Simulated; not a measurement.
# Re4Sr4Ca4, r2SCAN: a self-consistent calculation at fixed positions

Program: an electronic-structure code (development build), plane waves with its own PAW datasets. The cell is a known structure type with other elements put in, at an estimated volume. It was generated, and needn't be a real material.

## Input

Lengths are in Å, energies in eV and positions fractional. Keys for the starting density, mixing and convergence are left out.

```yaml
crystal:
  lattice:
    - [7.874771, 0.0, 0.0]
    - [0.0, 4.802231, 0.0]
    - [0.0, 0.0, 9.014017]
  atoms:
    - { symbol: Re, position: [0.2622, 0.25, 0.3887] }
    - { symbol: Re, position: [0.2378, 0.75, 0.8887] }
    - { symbol: Re, position: [0.7622, 0.25, 0.1113] }
    - { symbol: Re, position: [0.7378, 0.75, 0.6113] }
    - { symbol: Sr, position: [0.0218, 0.25, 0.6801] }
    - { symbol: Sr, position: [0.4782, 0.75, 0.1801] }
    - { symbol: Sr, position: [0.5218, 0.25, 0.8199] }
    - { symbol: Sr, position: [0.9782, 0.75, 0.3199] }
    - { symbol: Ca, position: [0.1492, 0.25, 0.0693] }
    - { symbol: Ca, position: [0.3508, 0.75, 0.5693] }
    - { symbol: Ca, position: [0.6492, 0.25, 0.4307] }
    - { symbol: Ca, position: [0.8508, 0.75, 0.9307] }
kpoints:
  mp_grid: { grid: [3, 4, 2], shift: [0.0, 0.0, 0.5] }
magnetization:
  spin_polarized: false
scf:
  occupations: { method: fermi_dirac }
  lower_state_search: "off"
hamiltonian:
  pseudopotentials: { kind: paw }
  xc: r2scan
basis:
  ecutwfc: 500
```

## Result

- Free energy: -65015.7631 eV per cell, -5417.9803 eV per atom (its zero depends on the PAW datasets)
- Energy extrapolated to zero smearing: -65015.3657 eV per cell
- Valence electrons: 140
- k-points at the start of the run: 6
- Spin: not polarised

Electrons near each atom are the smooth valence density's integral over a sphere (radii in Å: Re 1.40, Sr 1.40, Ca 1.40). The spheres may overlap, only waves up to 11 Å⁻¹ are summed, and the values aren't ionic charges.

| Atom | Electrons |
|---|---|
| Re 1 | 13.47 |
| Re 2 | 13.47 |
| Re 3 | 13.47 |
| Re 4 | 13.47 |
| Sr 5 | 8.08 |
| Sr 6 | 8.08 |
| Sr 7 | 8.08 |
| Sr 8 | 8.08 |
| Ca 9 | 8.59 |
| Ca 10 | 8.59 |
| Ca 11 | 8.59 |
| Ca 12 | 8.59 |

Long-wave Fourier components of the smooth valence density, as its integral over the cell times exp(-iG·r), in electrons:

| h k l | d, Å | Re | Im |
|---|---|---|---|
| 1 0 1 | 5.930 | 7.64 | 0.00 |
| 1 0 -1 | 5.930 | 7.64 | 0.00 |
| 0 0 2 | 4.507 | 9.75 | 0.00 |
| 0 1 1 | 4.238 | -17.2 | 0.00 |
| 0 1 -1 | 4.238 | 17.2 | 0.00 |
| 2 0 0 | 3.937 | -26.4 | 0.00 |
| 1 0 2 | 3.912 | 21.9 | 0.00 |
| 1 0 -2 | 3.912 | -21.9 | 0.00 |
| 1 1 1 | 3.732 | 12.9 | 0.00 |
| 1 1 -1 | 3.732 | 12.9 | 0.00 |
| 1 -1 1 | 3.732 | -12.9 | 0.00 |
| 1 -1 -1 | 3.732 | -12.9 | 0.00 |
| 2 0 1 | 3.608 | -0.94 | 0.00 |
| 2 0 -1 | 3.608 | 0.94 | 0.00 |

This state isn't known to be the ground state.
